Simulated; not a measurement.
# Mo6S12, PBE: a self-consistent calculation at fixed positions

Program: an electronic-structure code (development build), plane waves with its own PAW datasets. The cell is a slab in vacuum. It was generated, and needn't be a real material.

## Input

Lengths are in Å, energies in eV and positions fractional. Keys for the starting density, mixing and convergence are left out.

```yaml
crystal:
  lattice:
    - [12.810155, 0.0, 0.0]
    - [0.447483, -3.202742, 0.0]
    - [0.0, 0.0, 26.15542758]
  atoms:
    - { symbol: Mo, position: [0.249634, 0.39109, 0.35269834] }
    - { symbol: Mo, position: [0.302751, 0.773922, 0.45998836] }
    - { symbol: Mo, position: [0.370881, 0.291059, 0.5664074] }
    - { symbol: Mo, position: [0.818162, 0.035089, 0.44494393] }
    - { symbol: Mo, position: [0.86445, 0.518675, 0.55283578] }
    - { symbol: Mo, position: [0.917725, 0.993558, 0.64730166] }
    - { symbol: S, position: [0.670736, 0.582021, 0.41803843] }
    - { symbol: S, position: [0.719371, 0.060572, 0.52460953] }
    - { symbol: S, position: [0.780475, 0.545321, 0.62777024] }
    - { symbol: S, position: [0.158622, 0.873975, 0.40383214] }
    - { symbol: S, position: [0.22013, 0.332595, 0.5089754] }
    - { symbol: S, position: [0.269388, 0.795721, 0.61303494] }
    - { symbol: S, position: [0.906702, 0.489457, 0.39482247] }
    - { symbol: S, position: [0.95678, 0.026444, 0.49606702] }
    - { symbol: S, position: [0.01932, 0.400395, 0.60461425] }
    - { symbol: S, position: [0.392665, 0.791219, 0.37941965] }
    - { symbol: S, position: [0.462041, 0.232796, 0.48016873] }
    - { symbol: S, position: [0.517936, 0.669991, 0.58912576] }
kpoints:
  mp_grid: { grid: [2, 6, 1], shift: [0.0, 0.5, 0.0] }
magnetization:
  spin_polarized: false
scf:
  occupations: { method: fermi_dirac }
hamiltonian:
  pseudopotentials: { kind: paw }
  xc: pbe
basis:
  ecutwfc: 420
efield:
  axis: 3
  dipole_correction: true
```

## Result

- Free energy: -40565.3541 eV per cell, -2253.6308 eV per atom (its zero depends on the PAW datasets)
- Energy extrapolated to zero smearing: -40565.1769 eV per cell
- Valence electrons: 156
- k-points at the start of the run: 6
- Spin: not polarised

Electrons near each atom are the smooth valence density's integral over a sphere (radii in Å: Mo 1.40, S 1.32). The spheres may overlap, only waves up to 11 Å⁻¹ are summed, and the values aren't ionic charges.

| Atom | Electrons |
|---|---|
| Mo 1 | 12.57 |
| Mo 2 | 12.87 |
| Mo 3 | 12.64 |
| Mo 4 | 12.86 |
| Mo 5 | 12.88 |
| Mo 6 | 12.75 |
| S 7 | 5.12 |
| S 8 | 5.29 |
| S 9 | 5.56 |
| S 10 | 5.53 |
| S 11 | 5.57 |
| S 12 | 5.32 |
| S 13 | 5.34 |
| S 14 | 5.54 |
| S 15 | 5.53 |
| S 16 | 5.33 |
| S 17 | 5.18 |
| S 18 | 5.15 |

Long-wave Fourier components of the smooth valence density, as its integral over the cell times exp(-iG·r), in electrons:

| h k l | d, Å | Re | Im |
|---|---|---|---|
| 0 0 1 | 26.155 | -130 | 3.25 |
| 0 0 2 | 13.078 | 68.3 | -4.45 |
| 1 0 0 | 12.687 | 13.4 | -6.96 |
| 1 0 1 | 11.415 | -24.2 | 12.5 |
| 1 0 -1 | 11.415 | 7.36 | -4.29 |
| 1 0 2 | 9.106 | 15.5 | -6.92 |
| 1 0 -2 | 9.106 | -20.0 | 10.9 |
| 0 0 3 | 8.719 | -7.05 | 2.91 |
| 1 0 3 | 7.185 | 5.21 | -5.44 |
| 1 0 -3 | 7.185 | 14.5 | -7.07 |
| 0 0 4 | 6.539 | -24.8 | 0.35 |
| 2 0 0 | 6.343 | -27.4 | 53.1 |
| 2 0 1 | 6.165 | 12.6 | -28.3 |
| 2 0 -1 | 6.165 | 33.5 | -61.2 |

This state isn't known to be the ground state.
